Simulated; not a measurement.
# YSe, a composed functional: a self-consistent calculation at fixed positions

Program: an electronic-structure code (development build), plane waves with its own PAW datasets. The cell is a crystal's, with a point defect. It was generated, and needn't be a real material.

## Input

Lengths are in Å, energies in eV and positions fractional. Keys for the starting density, mixing and convergence are left out.

```yaml
crystal:
  lattice:
    - [0.011218, 2.775089, 2.789256]
    - [2.792215, -0.043719, 2.844193]
    - [2.781093, 2.818903, -0.032596]
  atoms:
    - { symbol: "Y", position: [0.610504, 0.451022, 0.471205] }
    - { symbol: Se, position: [0.029926, 0.988843, 0.978997] }
kpoints:
  mp_grid: { grid: [6, 6, 6], shift: [0.0, 0.5, 0.0] }
magnetization:
  spin_polarized: false
scf:
  occupations: { method: fermi_dirac }
  lower_state_search: "off"
hamiltonian:
  pseudopotentials: { kind: paw }
  xc: { exchange: { rpbe: 0.51, rpw86: 0.49 }, correlation: pbesol }
basis:
  ecutwfc: 420
```

## Result

- Free energy: -9376.2551 eV per cell, -4688.1276 eV per atom (its zero depends on the PAW datasets)
- Energy extrapolated to zero smearing: -9376.2414 eV per cell
- Valence electrons: 27
- k-points at the start of the run: 108
- Spin: not polarised

Electrons near each atom are the smooth valence density's integral over a sphere (radii in Å: Y 1.40, Se 1.40). The spheres may overlap, only waves up to 11 Å⁻¹ are summed, and the values aren't ionic charges.

| Atom | Electrons |
|---|---|
| Y 1 | 9.08 |
| Se 2 | 15.35 |

Long-wave Fourier components of the smooth valence density, as its integral over the cell times exp(-iG·r), in electrons:

| h k l | d, Å | Re | Im |
|---|---|---|---|
| 0 1 0 | 3.287 | 6.01 | -0.97 |
| 0 0 1 | 3.270 | 5.75 | 0.47 |
| 1 1 1 | 3.221 | 5.87 | 1.34 |
| 1 0 0 | 3.204 | 6.86 | 1.53 |
| 1 1 0 | 2.832 | 15.0 | -3.10 |
| 1 0 1 | 2.818 | 14.7 | -3.00 |
| 0 1 1 | 2.781 | 14.4 | 4.34 |
| 0 1 -1 | 2.029 | 10.8 | -0.13 |
| 1 2 1 | 1.992 | 10.5 | 0.93 |
| 1 1 2 | 1.980 | 10.4 | 1.05 |
| 1 -1 0 | 1.979 | 8.95 | -4.28 |
| 1 0 -1 | 1.976 | 9.09 | -4.53 |
| 2 1 1 | 1.967 | 9.26 | -3.46 |
| 1 2 0 | 1.722 | 4.58 | -0.19 |

This state isn't known to be the ground state.
